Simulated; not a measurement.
# Pr2Te2F8C2, PBE +U: a self-consistent calculation at fixed positions

Program: an electronic-structure code (development build), plane waves with its own PAW datasets. The cell is a stack of two films. It was generated, and needn't be a real material.

## Input

Lengths are in Å, energies in eV and positions fractional. Keys for the starting density, mixing and convergence are left out.

```yaml
crystal:
  lattice:
    - [4.371148, -0.001055, 0.001395]
    - [-2.186545, 4.020323, -0.001251]
    - [0.004898, -0.002113, 15.336059]
  atoms:
    - { symbol: Pr, position: [0.178322, 0.259318, 0.170906] }
    - { symbol: Pr, position: [0.845509, 0.592128, 0.404351] }
    - { symbol: Te, position: [0.846076, 0.5875, 0.057871] }
    - { symbol: Te, position: [0.519906, 0.925121, 0.287445] }
    - { symbol: F, position: [0.525549, 0.464222, 0.608981] }
    - { symbol: F, position: [0.462377, 0.340448, 0.748111] }
    - { symbol: F, position: [0.216457, 0.837063, 0.505169] }
    - { symbol: F, position: [0.780694, 0.977835, 0.851762] }
    - { symbol: C, position: [0.941907, 0.921151, 0.921034] }
    - { symbol: C, position: [0.319643, 0.405633, 0.678918] }
    - { symbol: F, position: [0.234049, 0.170073, 0.937396] }
    - { symbol: F, position: [0.986303, 0.672146, 0.903386] }
    - { symbol: F, position: [0.019839, 0.156801, 0.66045] }
    - { symbol: F, position: [0.266729, 0.649718, 0.696546] }
kpoints:
  mp_grid: { grid: [5, 5, 2], shift: [0.0, 0.5, 0.5] }
magnetization:
  spin_polarized: false
scf:
  occupations: { method: cold, width: 0.2984 }
hamiltonian:
  pseudopotentials: { kind: paw }
  xc: pbe
  hubbard:
    projectors: all-electron-ortho-atomic
    sites: [{ species: Pr, l: f, u_eff: 2.68 }]
basis:
  ecutwfc: 420
```

## Result

- Free energy: -34793.0858 eV per cell, -2485.2204 eV per atom (its zero depends on the PAW datasets)
- Energy extrapolated to zero smearing: -34793.0614 eV per cell
- Valence electrons: 122
- k-points at the start of the run: 25
- Spin: not polarised

Electrons near each atom are the smooth valence density's integral over a sphere (radii in Å: Pr 1.40, Te 1.40, F 0.96, C 1.06). The spheres may overlap, only waves up to 11 Å⁻¹ are summed, and the values aren't ionic charges.

| Atom | Electrons |
|---|---|
| Pr 1 | 10.40 |
| Pr 2 | 10.45 |
| Te 3 | 14.19 |
| Te 4 | 14.29 |
| F 5 | 6.87 |
| F 6 | 6.87 |
| F 7 | 6.68 |
| F 8 | 6.82 |
| C 9 | 6.00 |
| C 10 | 6.65 |
| F 11 | 6.95 |
| F 12 | 6.98 |
| F 13 | 6.93 |
| F 14 | 6.95 |

Eigenvalues of the Hubbard occupation matrices (for one spin):

- Pr 1 4f: 0.01 0.01 0.02 0.02 0.04 0.06 0.98
- Pr 2 4f: 0.01 0.01 0.02 0.04 0.04 0.07 0.99

Long-wave Fourier components of the smooth valence density, as its integral over the cell times exp(-iG·r), in electrons:

| h k l | d, Å | Re | Im |
|---|---|---|---|
| 0 0 1 | 15.336 | 6.28 | 2.70 |
| 0 0 2 | 7.668 | -6.12 | -1.80 |
| 0 0 3 | 5.112 | 13.9 | 4.01 |
| 0 1 0 | 4.020 | -6.27 | 7.43 |
| 0 1 -1 | 3.889 | -6.27 | 2.25 |
| 0 1 1 | 3.888 | 8.25 | -10.3 |
| 1 -1 0 | 3.841 | 10.8 | -12.0 |
| 1 0 0 | 3.840 | 6.47 | -3.71 |
| 0 0 4 | 3.834 | -7.67 | 9.99 |
| 1 -1 1 | 3.727 | 7.52 | 9.71 |
| 1 -1 -1 | 3.725 | 12.1 | -21.5 |
| 1 0 1 | 3.725 | 23.6 | 11.1 |
| 1 0 -1 | 3.724 | 7.18 | 5.04 |
| 0 1 -2 | 3.561 | 5.08 | -5.66 |

This state isn't known to be the ground state.
